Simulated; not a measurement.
# Ag2F8Au2, PBE: a self-consistent calculation at fixed positions

Program: an electronic-structure code (development build), plane waves with its own PAW datasets. The cell is a slab in vacuum. It was generated, and needn't be a real material.

## Input

Lengths are in Å, energies in eV and positions fractional. Keys for the starting density, mixing and convergence are left out.

```yaml
crystal:
  lattice:
    - [5.697967, 0.0, 0.0]
    - [0.079903, 5.721027, 0.0]
    - [0.0, 0.0, 18.6504972]
  atoms:
    - { symbol: Ag, position: [0.314029, 0.322101, 0.39200904] }
    - { symbol: Ag, position: [0.816118, 0.821372, 0.39212276] }
    - { symbol: F, position: [0.968282, 0.486805, 0.60564989] }
    - { symbol: F, position: [0.476721, 0.646746, 0.60799096] }
    - { symbol: F, position: [0.635882, 0.15047, 0.60693045] }
    - { symbol: F, position: [0.126508, 0.983748, 0.60575806] }
    - { symbol: F, position: [0.141952, 0.989917, 0.46758274] }
    - { symbol: F, position: [0.638937, 0.147649, 0.46953826] }
    - { symbol: F, position: [0.477545, 0.644463, 0.46869226] }
    - { symbol: F, position: [0.983847, 0.502008, 0.46838991] }
    - { symbol: Au, position: [0.799804, 0.320371, 0.5333659] }
    - { symbol: Au, position: [0.307025, 0.823218, 0.53932122] }
kpoints:
  mp_grid: { grid: [3, 3, 1], shift: [0.0, 0.0, 0.0] }
magnetization:
  spin_polarized: false
scf:
  occupations: { method: fermi_dirac }
hamiltonian:
  pseudopotentials: { kind: paw }
  xc: pbe
basis:
  ecutwfc: 420
efield:
  axis: 3
  dipole_correction: true
```

## Result

- Free energy: -47933.2939 eV per cell, -3994.4412 eV per atom (its zero depends on the PAW datasets)
- Energy extrapolated to zero smearing: -47933.2034 eV per cell
- Valence electrons: 132
- k-points at the start of the run: 5
- Spin: not polarised

Electrons near each atom are the smooth valence density's integral over a sphere (radii in Å: Ag 1.40, F 0.96, Au 1.40). The spheres may overlap, only waves up to 11 Å⁻¹ are summed, and the values aren't ionic charges.

| Atom | Electrons |
|---|---|
| Ag 1 | 17.70 |
| Ag 2 | 17.70 |
| F 3 | 6.63 |
| F 4 | 6.64 |
| F 5 | 6.62 |
| F 6 | 6.67 |
| F 7 | 6.73 |
| F 8 | 6.79 |
| F 9 | 6.71 |
| F 10 | 6.70 |
| Au 11 | 18.53 |
| Au 12 | 18.53 |

Long-wave Fourier components of the smooth valence density, as the integral over the cell of the density times exp(-iG·r), in electrons:

| h k l | d, Å | Re | Im |
|---|---|---|---|
| 0 0 1 | 18.651 | -115 | -2.97 |
| 0 0 2 | 9.325 | 71.1 | 3.27 |
| 0 0 3 | 6.217 | -21.1 | -0.40 |
| 0 1 0 | 5.721 | -0.09 | 0.37 |
| 1 0 0 | 5.697 | -0.32 | 0.43 |
| 0 1 1 | 5.470 | -0.31 | 0.05 |
| 0 1 -1 | 5.470 | 0.49 | -0.46 |
| 1 0 1 | 5.449 | 0.17 | -0.91 |
| 1 0 -1 | 5.449 | 0.38 | 0.03 |
| 0 1 2 | 4.877 | 0.54 | -0.72 |
| 0 1 -2 | 4.877 | -0.77 | 0.27 |
| 1 0 2 | 4.862 | -0.12 | 1.25 |
| 1 0 -2 | 4.862 | -0.25 | -0.22 |
| 0 0 4 | 4.663 | -15.2 | -3.79 |

This state isn't known to be the ground state.
